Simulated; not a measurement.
# Cl8Pd2Ag4, PBE: a self-consistent calculation at fixed positions

Program: an electronic-structure code (development build), plane waves with its own PAW datasets. The cell is strained, with displaced atoms. It was generated, and needn't be a real material.

## Input

Lengths are in Å, energies in eV and positions fractional. Keys for the starting density, mixing and convergence are left out.

```yaml
crystal:
  lattice:
    - [5.140785, 3.97227, -0.04877]
    - [5.027075, -3.829789, -0.055503]
    - [0.083497, -0.006755, -8.163413]
  atoms:
    - { symbol: Cl, position: [0.774161, 0.7537, 0.991396] }
    - { symbol: Cl, position: [0.729257, 0.737124, 0.48995] }
    - { symbol: Cl, position: [0.237258, 0.22576, 0.006951] }
    - { symbol: Cl, position: [0.294317, 0.260414, 0.501054] }
    - { symbol: Pd, position: [0.996355, 0.998599, 0.996601] }
    - { symbol: Pd, position: [0.488456, 0.519903, 0.499332] }
    - { symbol: Ag, position: [0.95813, 0.542019, 0.757054] }
    - { symbol: Ag, position: [0.50826, 0.972879, 0.249166] }
    - { symbol: Ag, position: [0.024721, 0.492309, 0.244017] }
    - { symbol: Ag, position: [0.459141, 0.026444, 0.750311] }
    - { symbol: Cl, position: [0.804514, 0.178944, 0.789546] }
    - { symbol: Cl, position: [0.690546, 0.300202, 0.290829] }
    - { symbol: Cl, position: [0.183801, 0.819589, 0.195254] }
    - { symbol: Cl, position: [0.312814, 0.687569, 0.709622] }
kpoints:
  mp_grid: { grid: [3, 3, 3], shift: [0.0, 0.5, 0.0] }
magnetization:
  spin_polarized: false
scf:
  occupations: { method: fermi_dirac }
  lower_state_search: "off"
hamiltonian:
  pseudopotentials: { kind: paw }
  xc: pbe
basis:
  ecutwfc: 420
```

## Result

- Free energy: -52949.6479 eV per cell, -3782.1177 eV per atom (its zero depends on the PAW datasets)
- Energy extrapolated to zero smearing: -52949.6452 eV per cell
- Valence electrons: 168
- k-points at the start of the run: 14
- Spin: not polarised

Electrons near each atom are the smooth valence density's integral over a sphere (radii in Å: Cl 1.28, Pd 1.40, Ag 1.40). The spheres may overlap, only waves up to 11 Å⁻¹ are summed, and the values aren't ionic charges.

| Atom | Electrons |
|---|---|
| Cl 1 | 6.24 |
| Cl 2 | 6.23 |
| Cl 3 | 6.22 |
| Cl 4 | 6.25 |
| Pd 5 | 17.52 |
| Pd 6 | 17.47 |
| Ag 7 | 17.89 |
| Ag 8 | 17.90 |
| Ag 9 | 17.87 |
| Ag 10 | 17.91 |
| Cl 11 | 6.29 |
| Cl 12 | 6.21 |
| Cl 13 | 6.37 |
| Cl 14 | 6.33 |

Long-wave Fourier components of the smooth valence density, as its integral over the cell times exp(-iG·r), in electrons:

| h k l | d, Å | Re | Im |
|---|---|---|---|
| 0 0 1 | 8.162 | 2.06 | 0.17 |
| 1 0 0 | 6.275 | -1.27 | -2.06 |
| 0 1 0 | 6.104 | 1.39 | 5.68 |
| 1 1 0 | 5.082 | -33.4 | -0.80 |
| 1 0 1 | 5.001 | 35.2 | 1.06 |
| 1 0 -1 | 4.949 | 38.6 | 0.68 |
| 0 1 1 | 4.921 | 32.5 | -0.31 |
| 0 1 -1 | 4.856 | 32.7 | -1.68 |
| 1 1 1 | 4.354 | -0.46 | 0.83 |
| 1 1 -1 | 4.275 | -1.85 | -0.11 |
| 0 0 2 | 4.081 | -29.3 | 0.72 |
| 1 -1 0 | 3.900 | -22.7 | -5.89 |
| 1 -1 -1 | 3.522 | -8.28 | -5.70 |
| 1 -1 1 | 3.516 | 6.37 | -0.60 |

This state isn't known to be the ground state.
